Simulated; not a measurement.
# Hg3Se3YGe2Rh2, PBE: a self-consistent calculation at fixed positions

Program: an electronic-structure code (development build), plane waves with its own PAW datasets. The cell is a stack of two films. It was generated, and needn't be a real material.

## Input

Lengths are in Å, energies in eV and positions fractional. Keys for the starting density, mixing and convergence are left out.

```yaml
crystal:
  lattice:
    - [4.128489, 0.131439, 0.038258]
    - [-1.919935, 4.600216, 0.020387]
    - [0.122261, 0.115018, 13.816068]
  atoms:
    - { symbol: Hg, position: [0.369674, 0.492645, 0.086004] }
    - { symbol: Hg, position: [0.656449, 0.113795, 0.300039] }
    - { symbol: Hg, position: [0.033524, 0.869699, 0.505618] }
    - { symbol: Se, position: [0.694569, 0.186856, 0.151959] }
    - { symbol: Se, position: [0.028701, 0.804893, 0.352213] }
    - { symbol: Se, position: [0.320891, 0.476131, 0.566942] }
    - { symbol: "Y", position: [0.191669, 0.768033, 0.812287] }
    - { symbol: Ge, position: [0.504387, 0.397329, 0.689308] }
    - { symbol: Ge, position: [0.880758, 0.077317, 0.942379] }
    - { symbol: Rh, position: [0.953521, 0.179173, 0.733517] }
    - { symbol: Rh, position: [0.564412, 0.341218, 0.886492] }
kpoints:
  mp_grid: { grid: [5, 4, 2], shift: [0.0, 0.5, 0.5] }
magnetization:
  spin_polarized: false
scf:
  occupations: { method: methfessel_paxton, width: 0.1274 }
  lower_state_search: "off"
hamiltonian:
  pseudopotentials: { kind: paw }
  xc: pbe
total_charge: 1
basis:
  ecutwfc: 420
```

## Result

- Free energy: -83098.3648 eV per cell, -7554.3968 eV per atom (its zero depends on the PAW datasets)
- Energy extrapolated to zero smearing: -83098.3636 eV per cell
- Valence electrons: 180
- k-points at the start of the run: 20
- Spin: not polarised

Electrons near each atom are the smooth valence density's integral over a sphere (radii in Å: Hg 1.40, Se 1.40, Y 1.40, Ge 1.40, Rh 1.40). The spheres may overlap, only waves up to 11 Å⁻¹ are summed, and the values aren't ionic charges.

| Atom | Electrons |
|---|---|
| Hg 1 | 18.48 |
| Hg 2 | 18.97 |
| Hg 3 | 18.79 |
| Se 4 | 15.58 |
| Se 5 | 15.39 |
| Se 6 | 15.38 |
| Y 7 | 8.86 |
| Ge 8 | 13.81 |
| Ge 9 | 12.85 |
| Rh 10 | 16.38 |
| Rh 11 | 16.22 |

Long-wave Fourier components of the smooth valence density, as its integral over the cell times exp(-iG·r), in electrons:

| h k l | d, Å | Re | Im |
|---|---|---|---|
| 0 0 1 | 13.813 | -0.82 | 7.82 |
| 0 0 2 | 6.907 | -6.46 | 0.98 |
| 0 1 0 | 4.659 | 3.84 | -30.4 |
| 0 0 3 | 4.604 | -2.39 | 0.43 |
| 0 1 1 | 4.436 | 2.59 | -47.6 |
| 0 1 -1 | 4.393 | -20.2 | -9.63 |
| 0 1 2 | 3.891 | -25.6 | 56.4 |
| 1 0 0 | 3.860 | -1.20 | 6.82 |
| 0 1 -2 | 3.834 | 4.95 | -8.96 |
| 1 0 1 | 3.740 | -8.55 | 20.3 |
| 1 0 -1 | 3.696 | -36.7 | 11.9 |
| 1 -1 0 | 3.685 | 10.7 | 0.56 |
| 1 -1 1 | 3.569 | -12.1 | 43.9 |
| 1 -1 -1 | 3.553 | -6.36 | -7.87 |

This state isn't known to be the ground state.
